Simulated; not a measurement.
# C3Mo2Er2, a composed functional: a self-consistent calculation at fixed positions

Program: an electronic-structure code (development build), plane waves with its own PAW datasets. The cell is a known structure type with other elements put in, at an estimated volume. It was generated, and needn't be a real material.

## Input

Lengths are in Å, energies in eV and positions fractional. Keys for the starting density, mixing and convergence are left out.

```yaml
crystal:
  lattice:
    - [0.0, 3.329344, 0.0]
    - [5.82382, -1.664672, 0.0]
    - [2.090017, 0.0, -5.277967]
  atoms:
    - { symbol: C, position: [0.7501, 0.5002, 0.7278] }
    - { symbol: C, position: [0.2499, 0.4998, 0.2722] }
    - { symbol: C, position: [0.0, 0.0, 0.0] }
    - { symbol: Mo, position: [0.1511, 0.3022, 0.6689] }
    - { symbol: Mo, position: [0.8489, 0.6978, 0.3311] }
    - { symbol: Er, position: [0.3902, 0.7804, 0.8301] }
    - { symbol: Er, position: [0.6098, 0.2196, 0.1699] }
kpoints:
  mp_grid: { grid: [6, 4, 4], shift: [0.5, 0.5, 0.5] }
magnetization:
  spin_polarized: false
scf:
  occupations: { method: gaussian, width: 0.0221 }
  lower_state_search: standard
hamiltonian:
  pseudopotentials: { kind: paw }
  xc: { exchange: r2scan, correlation: pbe }
basis:
  ecutwfc: 500
```

## Result

- Free energy: -34880.4990 eV per cell, -4982.9284 eV per atom (its zero depends on the PAW datasets)
- Energy extrapolated to zero smearing: -34880.4900 eV per cell
- Valence electrons: 84
- k-points at the start of the run: 48
- Spin: not polarised

Electrons near each atom are the smooth valence density's integral over a sphere (radii in Å: C 1.06, Mo 1.40, Er 1.40). The spheres may overlap, only waves up to 11 Å⁻¹ are summed, and the values aren't ionic charges.

| Atom | Electrons |
|---|---|
| C 1 | 3.94 |
| C 2 | 3.94 |
| C 3 | 3.94 |
| Mo 4 | 12.99 |
| Mo 5 | 12.99 |
| Er 6 | 20.09 |
| Er 7 | 20.09 |

Long-wave Fourier components of the smooth valence density, as its integral over the cell times exp(-iG·r), in electrons:

| h k l | d, Å | Re | Im |
|---|---|---|---|
| 0 1 0 | 5.415 | -3.63 | 0.00 |
| 0 0 1 | 5.278 | 9.65 | 0.00 |
| 0 1 1 | 4.754 | -2.50 | 0.00 |
| 0 1 -1 | 3.231 | 21.2 | 0.00 |
| 1 0 0 | 3.182 | -11.1 | 0.00 |
| 1 -1 0 | 3.182 | -11.1 | 0.00 |
| 0 2 1 | 2.877 | -22.3 | 0.00 |
| 1 0 1 | 2.866 | 9.14 | 0.00 |
| 1 -1 -1 | 2.866 | 9.14 | 0.00 |
| 0 1 2 | 2.815 | -28.3 | 0.00 |
| 0 2 0 | 2.707 | -29.4 | 0.00 |
| 0 0 2 | 2.639 | -22.9 | 0.00 |
| 1 0 -1 | 2.604 | -31.3 | 0.00 |
| 1 -1 1 | 2.604 | -31.3 | 0.00 |

This state isn't known to be the ground state.
